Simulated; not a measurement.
# SnCsAu, r2SCAN: a self-consistent calculation at fixed positions

Program: an electronic-structure code (development build), plane waves with its own PAW datasets. The cell is a known structure type with other elements put in, at an estimated volume, with no exact symmetry. It was generated, and needn't be a real material.

## Input

Lengths are in Å, energies in eV and positions fractional. Keys for the starting density, mixing and convergence are left out.

```yaml
crystal:
  lattice:
    - [-0.06213767, 3.67340065, 3.6734175]
    - [3.50593944, 0.05286699, 3.55841284]
    - [3.55148288, 3.60393843, 0.00732454]
  atoms:
    - { symbol: Sn, position: [0.986415, 0.012739, 0.008831] }
    - { symbol: Cs, position: [0.49054, 0.495813, 0.52288] }
    - { symbol: Au, position: [0.254848, 0.258705, 0.260144] }
kpoints:
  mp_grid: { grid: [4, 5, 4], shift: [0.5, 0.0, 0.5] }
magnetization:
  spin_polarized: false
scf:
  occupations: { method: fermi_dirac }
  lower_state_search: "off"
hamiltonian:
  pseudopotentials: { kind: paw }
  xc: r2scan
basis:
  ecutwfc: 500
```

## Result

- Free energy: -24886.9106 eV per cell, -8295.6369 eV per atom (its zero depends on the PAW datasets)
- Energy extrapolated to zero smearing: -24886.8499 eV per cell
- Valence electrons: 42
- k-points at the start of the run: 40
- Spin: not polarised

Electrons near each atom are the smooth valence density's integral over a sphere (radii in Å: Sn 1.40, Cs 1.40, Au 1.40). The spheres may overlap, only waves up to 11 Å⁻¹ are summed, and the values aren't ionic charges.

| Atom | Electrons |
|---|---|
| Sn 1 | 12.11 |
| Cs 2 | 6.79 |
| Au 3 | 17.86 |

Long-wave Fourier components of the smooth valence density, as its integral over the cell times exp(-iG·r), in electrons:

| h k l | d, Å | Re | Im |
|---|---|---|---|
| 1 0 0 | 4.245 | 4.83 | -14.3 |
| 1 1 1 | 4.148 | 7.49 | 14.3 |
| 0 0 1 | 4.138 | 4.42 | -14.5 |
| 0 1 0 | 4.068 | 4.48 | -15.5 |
| 1 0 1 | 3.611 | -0.05 | 1.21 |
| 1 1 0 | 3.610 | -0.05 | 1.54 |
| 0 1 1 | 3.559 | -0.14 | -0.13 |
| 2 1 1 | 2.597 | 19.1 | -1.56 |
| 1 0 -1 | 2.573 | 19.0 | 1.73 |
| 1 -1 0 | 2.539 | 18.6 | 1.45 |
| 1 1 2 | 2.530 | 18.4 | -3.20 |
| 0 1 -1 | 2.511 | 18.5 | 0.24 |
| 1 2 1 | 2.497 | 18.1 | -2.91 |
| 2 1 0 | 2.213 | 5.72 | 8.55 |

This state isn't known to be the ground state.
